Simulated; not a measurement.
# Ca4Zn2As4, r2SCAN: a self-consistent calculation at fixed positions

Program: an electronic-structure code (development build), plane waves with its own PAW datasets. The cell is a known structure type with other elements put in, then strained and with its atoms displaced. It was generated, and needn't be a real material.

## Input

Lengths are in Å, energies in eV and positions fractional. Keys for the starting density, mixing and convergence are left out.

```yaml
crystal:
  lattice:
    - [4.300867, 0.048221, -0.022681]
    - [2.058231, -8.275411, -0.099049]
    - [0.037529, -0.075897, -7.210767]
  atoms:
    - { symbol: Ca, position: [0.308163, 0.408803, 0.443632] }
    - { symbol: Ca, position: [0.721505, 0.587978, 0.947049] }
    - { symbol: Ca, position: [0.440473, 0.069876, 0.779238] }
    - { symbol: Ca, position: [0.535181, 0.934659, 0.261191] }
    - { symbol: Zn, position: [0.108419, 0.79218, 0.606538] }
    - { symbol: Zn, position: [0.889365, 0.201371, 0.103028] }
    - { symbol: As, position: [0.045039, 0.860126, 0.975373] }
    - { symbol: As, position: [0.93945, 0.129168, 0.471586] }
    - { symbol: As, position: [0.319873, 0.354236, 0.006033] }
    - { symbol: As, position: [0.669382, 0.655115, 0.494212] }
kpoints:
  mp_grid: { grid: [4, 2, 3], shift: [0.0, 0.5, 0.0] }
magnetization:
  spin_polarized: false
scf:
  occupations: { method: fermi_dirac }
  lower_state_search: "off"
hamiltonian:
  pseudopotentials: { kind: paw }
  xc: r2scan
basis:
  ecutwfc: 500
```

## Result

- Free energy: -33407.2633 eV per cell, -3340.7263 eV per atom (its zero depends on the PAW datasets)
- Energy extrapolated to zero smearing: -33407.2632 eV per cell
- Valence electrons: 124
- k-points at the start of the run: 12
- Spin: not polarised

Electrons near each atom are the smooth valence density's integral over a sphere (radii in Å: Ca 1.40, Zn 1.40, As 1.40). The spheres may overlap, only waves up to 11 Å⁻¹ are summed, and the values aren't ionic charges.

| Atom | Electrons |
|---|---|
| Ca 1 | 8.35 |
| Ca 2 | 8.36 |
| Ca 3 | 8.40 |
| Ca 4 | 8.43 |
| Zn 5 | 11.12 |
| Zn 6 | 11.13 |
| As 7 | 14.10 |
| As 8 | 14.07 |
| As 9 | 14.18 |
| As 10 | 14.17 |

Long-wave Fourier components of the smooth valence density, as its integral over the cell times exp(-iG·r), in electrons:

| h k l | d, Å | Re | Im |
|---|---|---|---|
| 0 1 0 | 8.297 | 9.83 | 0.88 |
| 0 0 1 | 7.209 | 1.21 | -1.48 |
| 0 1 1 | 5.500 | -12.2 | -10.8 |
| 0 1 -1 | 5.385 | 11.8 | -10.7 |
| 1 0 0 | 4.185 | 9.85 | 0.20 |
| 0 2 0 | 4.148 | -11.7 | -0.55 |
| 1 1 0 | 4.140 | 8.29 | 1.58 |
| 0 2 1 | 3.629 | 4.32 | 23.1 |
| 1 0 1 | 3.628 | 9.47 | -6.08 |
| 1 1 1 | 3.615 | -7.95 | 11.4 |
| 1 0 -1 | 3.611 | -6.36 | -8.39 |
| 0 0 2 | 3.605 | 46.2 | 0.91 |
| 1 1 -1 | 3.566 | 3.26 | 12.0 |
| 0 2 -1 | 3.563 | -2.93 | 24.2 |

This state isn't known to be the ground state.
